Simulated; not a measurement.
# Au4Gd4, PBE: a self-consistent calculation at fixed positions

Program: an electronic-structure code (development build), plane waves with its own PAW datasets. The cell is strained, with displaced atoms. It was generated, and needn't be a real material.

## Input

Lengths are in Å, energies in eV and positions fractional. Keys for the starting density, mixing and convergence are left out.

```yaml
crystal:
  lattice:
    - [3.546921, 3.640229, -3.496388]
    - [-3.545019, 3.661634, 3.519695]
    - [3.663506, 0.012604, 3.625578]
  atoms:
    - { symbol: Au, position: [0.003977, 0.997413, 0.020532] }
    - { symbol: Au, position: [0.458891, 0.473463, 0.010318] }
    - { symbol: Au, position: [0.76511, 0.255316, 0.497514] }
    - { symbol: Au, position: [0.259495, 0.735193, 0.483537] }
    - { symbol: Gd, position: [0.244334, 0.267931, 0.507] }
    - { symbol: Gd, position: [0.747873, 0.750371, 0.498232] }
    - { symbol: Gd, position: [0.482263, 0.98855, 0.977491] }
    - { symbol: Gd, position: [0.997319, 0.475107, 0.977311] }
kpoints:
  mp_grid: { grid: [3, 3, 4], shift: [0.5, 0.0, 0.0] }
magnetization:
  spin_polarized: false
scf:
  occupations: { method: fermi_dirac }
  lower_state_search: "off"
hamiltonian:
  pseudopotentials: { kind: paw }
  xc: pbe
basis:
  ecutwfc: 420
```

## Result

- Free energy: -89904.7586 eV per cell, -11238.0948 eV per atom (its zero depends on the PAW datasets)
- Energy extrapolated to zero smearing: -89903.0688 eV per cell
- Valence electrons: 148
- k-points at the start of the run: 19
- Spin: not polarised

Electrons near each atom are the smooth valence density's integral over a sphere (radii in Å: Au 1.40, Gd 1.40). The spheres may overlap, only waves up to 11 Å⁻¹ are summed, and the values aren't ionic charges.

| Atom | Electrons |
|---|---|
| Au 1 | 17.88 |
| Au 2 | 17.91 |
| Au 3 | 17.89 |
| Au 4 | 17.90 |
| Gd 5 | 15.93 |
| Gd 6 | 15.86 |
| Gd 7 | 15.86 |
| Gd 8 | 15.91 |

Long-wave Fourier components of the smooth valence density, as the integral over the cell of the density times exp(-iG·r), in electrons:

| h k l | d, Å | Re | Im |
|---|---|---|---|
| 0 1 0 | 5.904 | -3.42 | -3.76 |
| 1 0 0 | 5.880 | 1.58 | -6.17 |
| 0 0 1 | 5.154 | -0.36 | -0.38 |
| 1 -1 0 | 4.988 | 0.13 | 7.99 |
| 1 0 1 | 3.896 | -0.97 | -6.02 |
| 0 1 -1 | 3.887 | 1.45 | -2.28 |
| 0 1 1 | 3.878 | 5.37 | -3.96 |
| 1 0 -1 | 3.856 | 0.32 | -4.36 |
| 1 1 0 | 3.651 | 4.80 | 0.69 |
| 1 -1 1 | 3.603 | 5.72 | -7.05 |
| 1 -1 -1 | 3.565 | 5.73 | 1.05 |
| 1 -2 0 | 3.031 | -0.46 | -3.28 |
| 2 -1 0 | 3.021 | 2.95 | -1.86 |
| 1 1 1 | 2.986 | 0.31 | -5.37 |

This state isn't known to be the ground state. Spin polarisation was switched off, and a magnetic state may lie much lower.
